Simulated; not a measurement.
# Hg2Tm4, r2SCAN: a self-consistent calculation at fixed positions

Program: an electronic-structure code (development build), plane waves with its own PAW datasets. The cell is a known structure type with other elements put in, at an estimated volume. It was generated, and needn't be a real material.

## Input

Lengths are in Å, energies in eV and positions fractional. Keys for the starting density, mixing and convergence are left out.

```yaml
crystal:
  lattice:
    - [0.0, 0.0, 5.56419266]
    - [3.62775562, -3.62775562, 2.78209583]
    - [3.62775562, 3.62775562, -2.78209583]
  atoms:
    - { symbol: Hg, position: [0.25, 0.0, 0.0] }
    - { symbol: Hg, position: [0.75, 0.0, 0.0] }
    - { symbol: Tm, position: [0.658, 0.5, 0.816] }
    - { symbol: Tm, position: [0.158, 0.184, 0.5] }
    - { symbol: Tm, position: [0.342, 0.5, 0.184] }
    - { symbol: Tm, position: [0.842, 0.816, 0.5] }
kpoints:
  mp_grid: { grid: [4, 4, 4], shift: [0.0, 0.0, 0.0] }
magnetization:
  spin_polarized: false
scf:
  occupations: { method: tetrahedron }
  lower_state_search: standard
hamiltonian:
  pseudopotentials: { kind: paw }
  xc: r2scan
basis:
  ecutwfc: 500
```

## Result

- Free energy: -79344.0800 eV per cell, -13224.0133 eV per atom (its zero depends on the PAW datasets)
- Valence electrons: 132
- k-points at the start of the run: 13
- Spin: not polarised

Electrons near each atom are the smooth valence density's integral over a sphere (radii in Å: Hg 1.40, Tm 1.40). The spheres may overlap, only waves up to 11 Å⁻¹ are summed, and the values aren't ionic charges.

| Atom | Electrons |
|---|---|
| Hg 1 | 18.92 |
| Hg 2 | 18.92 |
| Tm 3 | 20.95 |
| Tm 4 | 20.95 |
| Tm 5 | 20.95 |
| Tm 6 | 20.95 |

Long-wave Fourier components of the smooth valence density, as its integral over the cell times exp(-iG·r), in electrons:

| h k l | d, Å | Re | Im |
|---|---|---|---|
| 0 0 1 | 5.130 | 10.1 | 0.00 |
| 0 1 0 | 5.130 | 10.1 | 0.00 |
| 0 1 1 | 3.628 | 0.68 | 0.00 |
| 0 1 -1 | 3.628 | 0.68 | 0.00 |
| 1 0 1 | 2.803 | -46.5 | 0.00 |
| 1 0 -2 | 2.803 | 46.5 | 0.00 |
| 1 1 1 | 2.803 | 46.5 | 0.00 |
| 1 1 -2 | 2.803 | -46.5 | 0.00 |
| 1 2 0 | 2.803 | -46.5 | 0.00 |
| 1 2 -1 | 2.803 | 46.5 | 0.00 |
| 1 -1 0 | 2.803 | 46.5 | 0.00 |
| 1 -1 -1 | 2.803 | -46.5 | 0.00 |
| 2 1 -1 | 2.782 | 37.0 | 0.00 |
| 0 0 2 | 2.565 | 30.6 | 0.00 |

This state isn't known to be the ground state.
